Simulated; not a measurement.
# RhCl2Ca2O2, revPBE0: a self-consistent calculation at fixed positions

Program: an electronic-structure code (development build), plane waves with its own PAW datasets. The cell is a known structure type with other elements put in, at an estimated volume. It was generated, and needn't be a real material.

## Input

Lengths are in Å, energies in eV and positions fractional. Keys for the starting density, mixing and convergence are left out.

```yaml
crystal:
  lattice:
    - [0.0, 3.81903162, 0.0]
    - [3.81903162, 0.0, 0.0]
    - [1.90951581, 1.90951581, -7.42089708]
  atoms:
    - { symbol: Rh, position: [0.5, 0.5, 0.0] }
    - { symbol: Cl, position: [0.31738, 0.31738, 0.36524] }
    - { symbol: Cl, position: [0.68262, 0.68262, 0.63476] }
    - { symbol: Ca, position: [0.10434, 0.10434, 0.79132] }
    - { symbol: Ca, position: [0.89566, 0.89566, 0.20868] }
    - { symbol: O, position: [0.5, 0.0, 0.0] }
    - { symbol: O, position: [0.0, 0.5, 0.0] }
kpoints:
  mp_grid: { grid: [3, 3, 2], shift: [0, 0, 0] }
magnetization:
  spin_polarized: false
scf:
  occupations: { method: fermi_dirac }
hamiltonian:
  pseudopotentials: { kind: paw }
  xc: revpbe0
basis:
  ecutwfc: 420
```

## Result

The hybrid ran on the mesh above. Its free energy and density were then corrected to a 5×5×3 mesh, by adding the change that a revPBE run showed between the two meshes.

- Free energy: -13357.2667 eV per cell, -1908.1810 eV per atom (its zero depends on the PAW datasets)
- Valence electrons: 63
- k-points at the start of the run: 8
- Spin: not polarised

Electrons near each atom are the smooth valence density's integral over a sphere (radii in Å: Rh 1.40, Cl 1.28, Ca 1.40, O 0.95). The spheres may overlap, only waves up to 11 Å⁻¹ are summed, and the values aren't ionic charges.

| Atom | Electrons |
|---|---|
| Rh 1 | 17.24 |
| Cl 2 | 6.30 |
| Cl 3 | 6.30 |
| Ca 4 | 8.48 |
| Ca 5 | 8.48 |
| O 6 | 5.89 |
| O 7 | 5.89 |

Long-wave Fourier components of the smooth valence density, as its integral over the cell times exp(-iG·r), in electrons:

| h k l | d, Å | Re | Im |
|---|---|---|---|
| 0 0 1 | 7.421 | 23.4 | 0.00 |
| 0 0 2 | 3.710 | 10.1 | 0.00 |
| 0 1 0 | 3.699 | -5.69 | 0.00 |
| 0 1 1 | 3.699 | -5.69 | 0.00 |
| 1 0 0 | 3.699 | -5.69 | 0.00 |
| 1 0 1 | 3.699 | -5.69 | 0.00 |
| 0 1 2 | 3.023 | -8.16 | 0.00 |
| 0 1 -1 | 3.023 | -8.16 | 0.00 |
| 1 0 2 | 3.023 | -8.16 | 0.00 |
| 1 0 -1 | 3.023 | -8.16 | 0.00 |
| 1 1 1 | 2.700 | 17.5 | 0.00 |
| 1 -1 0 | 2.700 | 17.6 | 0.00 |
| 1 1 0 | 2.538 | 0.13 | 0.00 |
| 1 1 2 | 2.538 | 0.13 | 0.00 |

This state isn't known to be the ground state.
